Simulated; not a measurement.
# O6Cr2, LDA with spin-orbit coupling: a self-consistent calculation at fixed positions

Program: an electronic-structure code (development build), plane waves with its own PAW datasets. The cell is strained, with displaced atoms. It was generated, and needn't be a real material.

## Input

Lengths are in Å, energies in eV and positions fractional. Keys for the starting density, mixing and convergence are left out.

```yaml
crystal:
  lattice:
    - [2.32830692, 4.15269071, -0.09573913]
    - [2.52281338, -4.26154796, -0.00913251]
    - [0.12576275, 0.05812573, -5.6711606]
  atoms:
    - { symbol: O, position: [0.15184034, 0.44610492, 0.77866709] }
    - { symbol: O, position: [0.48028786, 0.15560627, 0.24583374] }
    - { symbol: Cr, position: [0.88123495, 0.07651692, 0.7143117] }
    - { symbol: Cr, position: [0.07068005, 0.88388419, 0.23781626] }
    - { symbol: O, position: [0.86681179, 0.88611547, 0.01066055] }
    - { symbol: O, position: [0.84449602, 0.88555245, 0.51151201] }
    - { symbol: O, position: [0.66237051, 0.23480243, 0.71665699] }
    - { symbol: O, position: [0.18417854, 0.6302781, 0.2519641] }
kpoints:
  mp_grid: { grid: [5, 4, 3], shift: [0.0, 0.5, 0.0] }
magnetization:
  noncollinear: true
  spin_orbit: true
scf:
  occupations: { method: methfessel_paxton, width: 0.0232 }
hamiltonian:
  pseudopotentials: { kind: paw_fr }
  xc: lda
basis:
  ecutwfc: 420
```

## Result

- Free energy: -9969.5558 eV per cell, -1246.1945 eV per atom (its zero depends on the PAW datasets)
- Energy extrapolated to zero smearing: -9969.5558 eV per cell
- Valence electrons: 64
- k-points at the start of the run: 30
- Spin: spinor wavefunctions, with every site's spin moment under 0.01 μB

Electrons near each atom are the smooth valence density's integral over a sphere (radii in Å: O 0.95, Cr 1.40). The spheres may overlap, only waves up to 11 Å⁻¹ are summed, and the values aren't ionic charges.

| Atom | Electrons |
|---|---|
| O 1 | 5.51 |
| O 2 | 5.45 |
| Cr 3 | 17.16 |
| Cr 4 | 16.02 |
| O 5 | 5.70 |
| O 6 | 6.07 |
| O 7 | 5.61 |
| O 8 | 5.57 |

Long-wave Fourier components of the smooth valence density, as its integral over the cell times exp(-iG·r), in electrons:

| h k l | d, Å | Re | Im |
|---|---|---|---|
| 0 0 1 | 5.666 | -1.75 | -0.43 |
| 0 1 0 | 4.283 | 20.5 | 1.57 |
| 1 -1 0 | 4.203 | 4.69 | 1.95 |
| 1 0 0 | 4.115 | 21.1 | 5.54 |
| 0 1 1 | 3.464 | 14.6 | -0.14 |
| 1 -1 1 | 3.412 | -22.9 | -1.70 |
| 1 0 1 | 3.409 | -15.3 | -2.44 |
| 0 1 -1 | 3.372 | -18.8 | 4.20 |
| 1 -1 -1 | 3.341 | 23.4 | -2.91 |
| 1 0 -1 | 3.255 | 16.0 | -4.80 |
| 0 0 2 | 2.833 | -24.4 | -6.80 |
| 1 -2 0 | 2.476 | 8.89 | -12.1 |
| 1 1 0 | 2.422 | 13.7 | 22.2 |
| 0 1 2 | 2.394 | -4.46 | 1.54 |

This state isn't known to be the ground state.
